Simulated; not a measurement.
# ZrC, a composed functional: a self-consistent calculation at fixed positions

Program: an electronic-structure code (development build), plane waves with its own PAW datasets. The cell is a known structure type with other elements put in, then strained and with its atoms displaced. It was generated, and needn't be a real material.

## Input

Lengths are in Å, energies in eV and positions fractional. Keys for the starting density, mixing and convergence are left out.

```yaml
crystal:
  lattice:
    - [0.015001, 2.143083, 2.144456]
    - [2.144646, 0.017916, 2.141541]
    - [2.169911, 2.165433, -0.00735]
  atoms:
    - { symbol: Zr, position: [0.01153, 0.988214, 0.993672] }
    - { symbol: C, position: [0.473059, 0.423647, 0.594364] }
kpoints:
  mp_grid: { grid: [7, 7, 7], shift: [0.5, 0.0, 0.0] }
magnetization:
  spin_polarized: false
scf:
  occupations: { method: fermi_dirac, width: 0.1183 }
  lower_state_search: "off"
hamiltonian:
  pseudopotentials: { kind: paw }
  xc:
    exchange: { pbe: { weight: 1.0, kappa: 1.029, mu: 0.2318 } }
    correlation: lda
basis:
  ecutwfc: 420
```

## Result

- Free energy: -4495.3006 eV per cell, -2247.6503 eV per atom (its zero depends on the PAW datasets)
- Energy extrapolated to zero smearing: -4495.2967 eV per cell
- Valence electrons: 16
- k-points at the start of the run: 172
- Spin: not polarised

Electrons near each atom are the smooth valence density's integral over a sphere (radii in Å: Zr 1.40, C 1.06). The spheres may overlap, only waves up to 11 Å⁻¹ are summed, and the values aren't ionic charges.

| Atom | Electrons |
|---|---|
| Zr 1 | 11.28 |
| C 2 | 4.43 |

Long-wave Fourier components of the smooth valence density, as its integral over the cell times exp(-iG·r), in electrons:

| h k l | d, Å | Re | Im |
|---|---|---|---|
| 0 0 1 | 2.501 | 3.07 | 1.36 |
| 1 1 1 | 2.489 | 2.71 | 0.08 |
| 1 0 0 | 2.466 | 2.69 | -0.68 |
| 0 1 0 | 2.462 | 2.88 | -0.59 |
| 0 1 1 | 2.150 | 5.30 | 0.21 |
| 1 1 0 | 2.147 | 4.93 | 1.03 |
| 1 0 1 | 2.145 | 5.15 | -0.82 |
| 1 1 2 | 1.533 | 2.01 | -0.17 |
| 1 0 -1 | 1.522 | 1.87 | 0.23 |
| 0 1 -1 | 1.519 | 1.73 | 0.54 |
| 2 1 1 | 1.516 | 1.95 | 0.08 |
| 1 2 1 | 1.515 | 1.89 | 0.45 |
| 1 -1 0 | 1.504 | 1.90 | -0.37 |
| 0 1 2 | 1.304 | 0.56 | 0.26 |

This state isn't known to be the ground state.
